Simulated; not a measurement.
# CsHgCl3, r2SCAN: a self-consistent calculation at fixed positions

Program: an electronic-structure code (development build), plane waves with its own PAW datasets. The cell is strained, with displaced atoms. It was generated, and needn't be a real material.

## Input

Lengths are in Å, energies in eV and positions fractional. Keys for the starting density, mixing and convergence are left out.

```yaml
crystal:
  lattice:
    - [5.39684, -0.031951, 0.048582]
    - [-0.031951, 5.41622, -0.196787]
    - [0.048582, -0.196787, 5.289685]
  atoms:
    - { symbol: Cs, position: [0.999597, 0.977713, 0.01085] }
    - { symbol: Hg, position: [0.491174, 0.45996, 0.533336] }
    - { symbol: Cl, position: [0.003859, 0.511976, 0.436976] }
    - { symbol: Cl, position: [0.500516, 0.035997, 0.495107] }
    - { symbol: Cl, position: [0.49404, 0.473555, 0.016853] }
kpoints:
  mp_grid: { grid: [4, 4, 4], shift: [0.0, 0.5, 0.5] }
magnetization:
  spin_polarized: false
scf:
  occupations: { method: fermi_dirac }
  lower_state_search: "off"
hamiltonian:
  pseudopotentials: { kind: paw }
  xc: r2scan
basis:
  ecutwfc: 500
```

## Result

- Free energy: -22770.9342 eV per cell, -4554.1868 eV per atom (its zero depends on the PAW datasets)
- Energy extrapolated to zero smearing: -22770.9340 eV per cell
- Valence electrons: 50
- k-points at the start of the run: 32
- Spin: not polarised

Electrons near each atom are the smooth valence density's integral over a sphere (radii in Å: Cs 1.40, Hg 1.40, Cl 1.28). The spheres may overlap, only waves up to 11 Å⁻¹ are summed, and the values aren't ionic charges.

| Atom | Electrons |
|---|---|
| Cs 1 | 6.67 |
| Hg 2 | 18.50 |
| Cl 3 | 6.19 |
| Cl 4 | 6.29 |
| Cl 5 | 6.21 |

Long-wave Fourier components of the smooth valence density, as its integral over the cell times exp(-iG·r), in electrons:

| h k l | d, Å | Re | Im |
|---|---|---|---|
| 0 1 0 | 5.405 | -16.1 | -5.17 |
| 1 0 0 | 5.396 | -16.4 | -1.26 |
| 0 0 1 | 5.278 | -15.6 | 0.09 |
| 0 1 -1 | 3.923 | 12.8 | 5.35 |
| 1 -1 0 | 3.840 | 14.1 | -5.36 |
| 1 0 1 | 3.807 | 14.4 | -3.78 |
| 1 1 0 | 3.798 | 13.6 | 7.50 |
| 1 0 -1 | 3.741 | 14.1 | 5.16 |
| 0 1 1 | 3.645 | 13.8 | 2.89 |
| 1 -1 1 | 3.205 | 2.23 | 6.26 |
| 1 1 -1 | 3.142 | 2.47 | -7.35 |
| 1 1 1 | 3.027 | 0.96 | -0.33 |
| 1 -1 -1 | 3.014 | 0.82 | -0.96 |
| 0 2 0 | 2.703 | 20.6 | 5.34 |

This state isn't known to be the ground state.
